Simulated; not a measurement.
# Ba2S6, r2SCAN: a self-consistent calculation at fixed positions

Program: an electronic-structure code (development build), plane waves with its own PAW datasets. The cell is a known structure type with other elements put in, at an estimated volume, with no exact symmetry. It was generated, and needn't be a real material.

## Input

Lengths are in Å, energies in eV and positions fractional. Keys for the starting density, mixing and convergence are left out.

```yaml
crystal:
  lattice:
    - [7.15527868, 0.19152643, 0.05958454]
    - [0.19152643, 7.21359694, 0.07439409]
    - [0.03478012, 0.0434239, 4.20001288]
  atoms:
    - { symbol: Ba, position: [0.989834, 0.993198, 0.046209] }
    - { symbol: Ba, position: [0.509576, 0.506781, 0.022728] }
    - { symbol: S, position: [0.199548, 0.688907, 0.485025] }
    - { symbol: S, position: [0.680721, 0.832186, 0.54877] }
    - { symbol: S, position: [0.798998, 0.305977, 0.502016] }
    - { symbol: S, position: [0.317482, 0.1904, 0.510705] }
    - { symbol: S, position: [0.030493, 0.482277, 0.258591] }
    - { symbol: S, position: [0.484718, 0.99099, 0.832243] }
kpoints:
  mp_grid: { grid: [3, 3, 4], shift: [0.0, 0.0, 0.5] }
magnetization:
  spin_polarized: false
scf:
  occupations: { method: fermi_dirac }
  lower_state_search: "off"
hamiltonian:
  pseudopotentials: { kind: paw }
  xc: r2scan
basis:
  ecutwfc: 500
```

## Result

- Free energy: -17373.0053 eV per cell, -2171.6257 eV per atom (its zero depends on the PAW datasets)
- Energy extrapolated to zero smearing: -17373.0015 eV per cell
- Valence electrons: 56
- k-points at the start of the run: 18
- Spin: not polarised

Electrons near each atom are the smooth valence density's integral over a sphere (radii in Å: Ba 1.40, S 1.32). The spheres may overlap, only waves up to 11 Å⁻¹ are summed, and the values aren't ionic charges.

| Atom | Electrons |
|---|---|
| Ba 1 | 7.31 |
| Ba 2 | 7.32 |
| S 3 | 5.27 |
| S 4 | 5.35 |
| S 5 | 5.19 |
| S 6 | 5.21 |
| S 7 | 5.17 |
| S 8 | 5.30 |

Long-wave Fourier components of the smooth valence density, as its integral over the cell times exp(-iG·r), in electrons:

| h k l | d, Å | Re | Im |
|---|---|---|---|
| 0 1 0 | 7.205 | 0.77 | -0.02 |
| 1 0 0 | 7.147 | -1.24 | -0.50 |
| 1 1 0 | 5.214 | 2.11 | 0.45 |
| 1 -1 0 | 4.945 | 0.96 | 1.67 |
| 0 0 1 | 4.199 | -3.39 | -1.67 |
| 0 1 1 | 3.660 | 0.43 | 7.05 |
| 1 0 1 | 3.646 | -2.59 | -6.73 |
| 0 2 0 | 3.602 | 6.14 | 1.52 |
| 0 1 -1 | 3.597 | 2.03 | -5.10 |
| 1 0 -1 | 3.596 | 0.06 | 7.71 |
| 2 0 0 | 3.574 | 5.14 | -0.65 |
| 1 1 1 | 3.313 | 8.35 | -3.36 |
| 1 2 0 | 3.288 | -7.79 | 0.87 |
| 2 1 0 | 3.271 | 7.38 | 2.79 |

This state isn't known to be the ground state.
